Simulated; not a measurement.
# CrS2Li, HSE06: a self-consistent calculation at fixed positions

Program: an electronic-structure code (development build), plane waves with its own PAW datasets. The cell is strained, with displaced atoms. It was generated, and needn't be a real material.

## Input

Lengths are in Å, energies in eV and positions fractional. Keys for the starting density, mixing and convergence are left out.

```yaml
crystal:
  lattice:
    - [1.72013, 3.079068, 0.051552]
    - [-1.826109, 3.140255, 0.04589]
    - [0.009863, 0.097997, 6.133881]
  atoms:
    - { symbol: Cr, position: [0.989246, 0.010473, 0.002287], spin: 3.0 }
    - { symbol: S, position: [0.328304, 0.339499, 0.226923] }
    - { symbol: S, position: [0.659367, 0.66845, 0.777389] }
    - { symbol: Li, position: [0.994894, 0.998722, 0.492416] }
kpoints:
  mp_grid: { grid: [6, 6, 3], shift: [0, 0, 0] }
magnetization:
  spin_polarized: true
scf:
  occupations: { method: fermi_dirac }
hamiltonian:
  pseudopotentials: { kind: paw }
  xc: hse06
basis:
  ecutwfc: 420
```

## Result

- Free energy: -5391.4344 eV per cell, -1347.8586 eV per atom (its zero depends on the PAW datasets)
- Energy extrapolated to zero smearing: -5391.4344 eV per cell
- Valence electrons: 29
- k-points at the start of the run: 56
- Spin: collinear
- Total spin moment of the cell: about 3.0 μB

Electrons near each atom are the smooth valence density's integral over a sphere (radii in Å: Cr 1.40, S 1.32, Li 1.40). The spheres may overlap, only waves up to 11 Å⁻¹ are summed, and the values aren't ionic charges. The spin moments are the program's own, from other spheres that don't overlap.

| Atom | Electrons | Spin moment, μB |
|---|---|---|
| Cr 1 | 13.16 | 2.90 |
| S 2 | 5.42 | -0.09 |
| S 3 | 5.40 | -0.10 |
| Li 4 | 2.63 | -0.01 |

Long-wave Fourier components of the smooth valence density, as the integral over the cell of the density times exp(-iG·r), in electrons:

| h k l | d, Å | Re | Im |
|---|---|---|---|
| 0 0 1 | 6.132 | 11.5 | -0.32 |
| 0 1 0 | 3.126 | 8.47 | -0.54 |
| 1 1 0 | 3.107 | 8.64 | 0.06 |
| 0 0 2 | 3.066 | 6.01 | 0.06 |
| 1 0 0 | 3.034 | 8.42 | 0.58 |
| 1 1 1 | 2.808 | 10.8 | -0.27 |
| 0 1 1 | 2.799 | 2.73 | -0.65 |
| 0 1 -1 | 2.771 | 10.5 | -0.42 |
| 1 0 1 | 2.740 | 2.83 | 0.23 |
| 1 1 -1 | 2.737 | 2.80 | 0.04 |
| 1 0 -1 | 2.699 | 10.2 | 0.91 |
| 1 1 2 | 2.218 | 10.7 | -0.01 |
| 0 1 2 | 2.202 | 9.28 | -0.55 |
| 1 0 2 | 2.177 | 9.20 | 0.49 |

This state isn't known to be the ground state. A hybrid can settle in a wrong state on a partly filled d or f shell, so these values are doubtful.
